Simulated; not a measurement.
# GeS, B3LYP: a self-consistent calculation at fixed positions

Program: an electronic-structure code (development build), plane waves with its own PAW datasets. The cell is a known structure type with other elements put in, then strained and with its atoms displaced. It was generated, and needn't be a real material.

## Input

Lengths are in Å, energies in eV and positions fractional. Keys for the starting density, mixing and convergence are left out.

```yaml
crystal:
  lattice:
    - [0.030747, 2.744478, 2.889074]
    - [2.74672, 0.013229, 2.906591]
    - [2.689296, 2.70457, 0.070654]
  atoms:
    - { symbol: Ge, position: [0.949244, 0.033797, 0.051805] }
    - { symbol: S, position: [0.508649, 0.479468, 0.496314] }
kpoints:
  mp_grid: { grid: [3, 3, 4], shift: [0, 0, 0] }
magnetization:
  spin_polarized: false
scf:
  occupations: { method: fermi_dirac }
hamiltonian:
  pseudopotentials: { kind: paw }
  xc: b3lyp
basis:
  ecutwfc: 420
```

## Result

The hybrid ran on the mesh above. Its free energy and density were then corrected to a 6×6×6 mesh, by adding the change that a BLYP run showed between the two meshes.

- Free energy: -5211.2818 eV per cell, -2605.6409 eV per atom (its zero depends on the PAW datasets)
- Valence electrons: 20
- k-points at the start of the run: 19
- Spin: not polarised

Electrons near each atom are the smooth valence density's integral over a sphere (radii in Å: Ge 1.40, S 1.32). The spheres may overlap, only waves up to 11 Å⁻¹ are summed, and the values aren't ionic charges.

| Atom | Electrons |
|---|---|
| Ge 1 | 12.52 |
| S 2 | 5.31 |

Long-wave Fourier components of the smooth valence density, as its integral over the cell times exp(-iG·r), in electrons:

| h k l | d, Å | Re | Im |
|---|---|---|---|
| 1 1 1 | 3.227 | 6.76 | -2.44 |
| 0 1 0 | 3.209 | 6.79 | -2.45 |
| 1 0 0 | 3.182 | 6.49 | 3.24 |
| 0 0 1 | 3.121 | 6.47 | -3.18 |
| 1 1 0 | 2.861 | 11.7 | 1.18 |
| 1 0 1 | 2.717 | 11.3 | -0.13 |
| 0 1 1 | 2.701 | 9.93 | -4.18 |
| 1 2 1 | 1.996 | 7.42 | -2.83 |
| 2 1 1 | 1.990 | 8.05 | 0.76 |
| 0 1 -1 | 1.952 | 7.85 | 0.89 |
| 1 0 -1 | 1.934 | 6.37 | 4.19 |
| 1 -1 0 | 1.926 | 6.75 | 3.43 |
| 1 1 2 | 1.906 | 6.61 | -3.53 |
| 2 2 1 | 1.731 | 6.20 | -0.81 |

This state isn't known to be the ground state.
